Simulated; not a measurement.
# B2F, LDA: a self-consistent calculation at fixed positions

Program: an electronic-structure code (development build), plane waves with its own PAW datasets. The cell is a known structure type with other elements put in, at an estimated volume, with no exact symmetry. It was generated, and needn't be a real material.

## Input

Lengths are in Å, energies in eV and positions fractional. Keys for the starting density, mixing and convergence are left out.

```yaml
crystal:
  lattice:
    - [1.42817683, 2.4897447, -0.01379931]
    - [-1.4134082, 2.48121881, -0.00372455]
    - [-0.01265423, -0.01270646, 3.55415922]
  atoms:
    - { symbol: B, position: [0.318731, 0.333596, 0.492337] }
    - { symbol: B, position: [0.64811, 0.697036, 0.472819] }
    - { symbol: F, position: [0.05769, 0.986356, 0.002857] }
kpoints:
  mp_grid: { grid: [7, 7, 5], shift: [0.5, 0.0, 0.0] }
magnetization:
  spin_polarized: false
scf:
  occupations: { method: methfessel_paxton, width: 0.0935 }
  lower_state_search: "off"
hamiltonian:
  pseudopotentials: { kind: paw }
  xc: lda
basis:
  ecutwfc: 420
```

## Result

- Free energy: -1088.9931 eV per cell, -362.9977 eV per atom (its zero depends on the PAW datasets)
- Energy extrapolated to zero smearing: -1088.9933 eV per cell
- Valence electrons: 13
- k-points at the start of the run: 123
- Spin: not polarised

Electrons near each atom are the smooth valence density's integral over a sphere (radii in Å: B 1.15, F 0.96). The spheres may overlap, only waves up to 11 Å⁻¹ are summed, and the values aren't ionic charges.

| Atom | Electrons |
|---|---|
| B 1 | 3.13 |
| B 2 | 3.14 |
| F 3 | 6.57 |

Long-wave Fourier components of the smooth valence density, as its integral over the cell times exp(-iG·r), in electrons:

| h k l | d, Å | Re | Im |
|---|---|---|---|
| 0 0 1 | 3.554 | 2.42 | -0.45 |
| 1 1 0 | 2.485 | 3.60 | -1.31 |
| 1 0 0 | 2.473 | 3.61 | -1.77 |
| 0 1 0 | 2.461 | 4.11 | 0.47 |
| 1 1 -1 | 2.044 | 4.58 | -1.10 |
| 1 0 -1 | 2.039 | 4.31 | -1.36 |
| 1 1 1 | 2.030 | 4.47 | -1.10 |
| 0 1 1 | 2.026 | 4.38 | 0.27 |
| 1 0 1 | 2.021 | 4.26 | -1.37 |
| 0 1 -1 | 2.021 | 4.31 | 0.34 |
| 0 0 2 | 1.777 | 4.53 | 0.09 |
| 1 1 -2 | 1.450 | 2.12 | -0.52 |
| 1 0 -2 | 1.450 | 2.13 | -0.76 |
| 0 1 2 | 1.442 | 2.29 | 0.10 |

This state isn't known to be the ground state.
